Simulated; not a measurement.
# Nb2H4, r2SCAN: a self-consistent calculation at fixed positions

Program: an electronic-structure code (development build), plane waves with its own PAW datasets. The cell is strained, with displaced atoms. It was generated, and needn't be a real material.

## Input

Lengths are in Å, energies in eV and positions fractional. Keys for the starting density, mixing and convergence are left out.

```yaml
crystal:
  lattice:
    - [-2.276585, 4.580448, 2.341991]
    - [2.286514, 0.0445, 2.262921]
    - [2.376789, 2.363214, -0.045775]
  atoms:
    - { symbol: Nb, position: [0.003902, 0.968724, 0.988761] }
    - { symbol: Nb, position: [0.529043, 0.574259, 0.934906] }
    - { symbol: H, position: [0.144469, 0.423197, 0.260044] }
    - { symbol: H, position: [0.604147, 0.846434, 0.264261] }
    - { symbol: H, position: [0.359024, 0.055684, 0.786256] }
    - { symbol: H, position: [0.87143, 0.628883, 0.697576] }
kpoints:
  mp_grid: { grid: [4, 7, 7], shift: [0.0, 0.0, 0.0] }
magnetization:
  spin_polarized: false
scf:
  occupations: { method: fermi_dirac }
  lower_state_search: "off"
hamiltonian:
  pseudopotentials: { kind: paw }
  xc: r2scan
basis:
  ecutwfc: 500
```

## Result

- Free energy: -9191.8242 eV per cell, -1531.9707 eV per atom (its zero depends on the PAW datasets)
- Energy extrapolated to zero smearing: -9191.7912 eV per cell
- Valence electrons: 30
- k-points at the start of the run: 99
- Spin: not polarised

Electrons near each atom are the smooth valence density's integral over a sphere (radii in Å: Nb 1.40, H 0.66). The spheres may overlap, only waves up to 11 Å⁻¹ are summed, and the values aren't ionic charges.

| Atom | Electrons |
|---|---|
| Nb 1 | 11.41 |
| Nb 2 | 11.53 |
| H 3 | 0.75 |
| H 4 | 0.77 |
| H 5 | 0.77 |
| H 6 | 0.77 |

Long-wave Fourier components of the smooth valence density, as its integral over the cell times exp(-iG·r), in electrons:

| h k l | d, Å | Re | Im |
|---|---|---|---|
| 1 0 0 | 5.336 | 0.06 | 1.45 |
| 1 0 1 | 2.834 | -0.14 | -1.31 |
| 0 1 1 | 2.805 | 0.07 | 2.21 |
| 0 1 0 | 2.747 | 0.50 | 4.50 |
| 0 0 1 | 2.746 | 11.5 | 2.83 |
| 1 1 1 | 2.675 | 11.9 | -0.03 |
| 2 0 0 | 2.668 | 11.1 | -2.36 |
| 1 -1 0 | 2.608 | 10.7 | 0.37 |
| 1 -1 -1 | 2.326 | 7.26 | -1.95 |
| 2 0 1 | 2.314 | 7.44 | 0.19 |
| 1 1 0 | 2.304 | 6.45 | -2.32 |
| 1 0 -1 | 2.178 | 0.57 | 1.68 |
| 2 1 1 | 2.120 | 0.53 | 2.15 |
| 2 -1 0 | 2.077 | 0.03 | -1.19 |

This state isn't known to be the ground state.
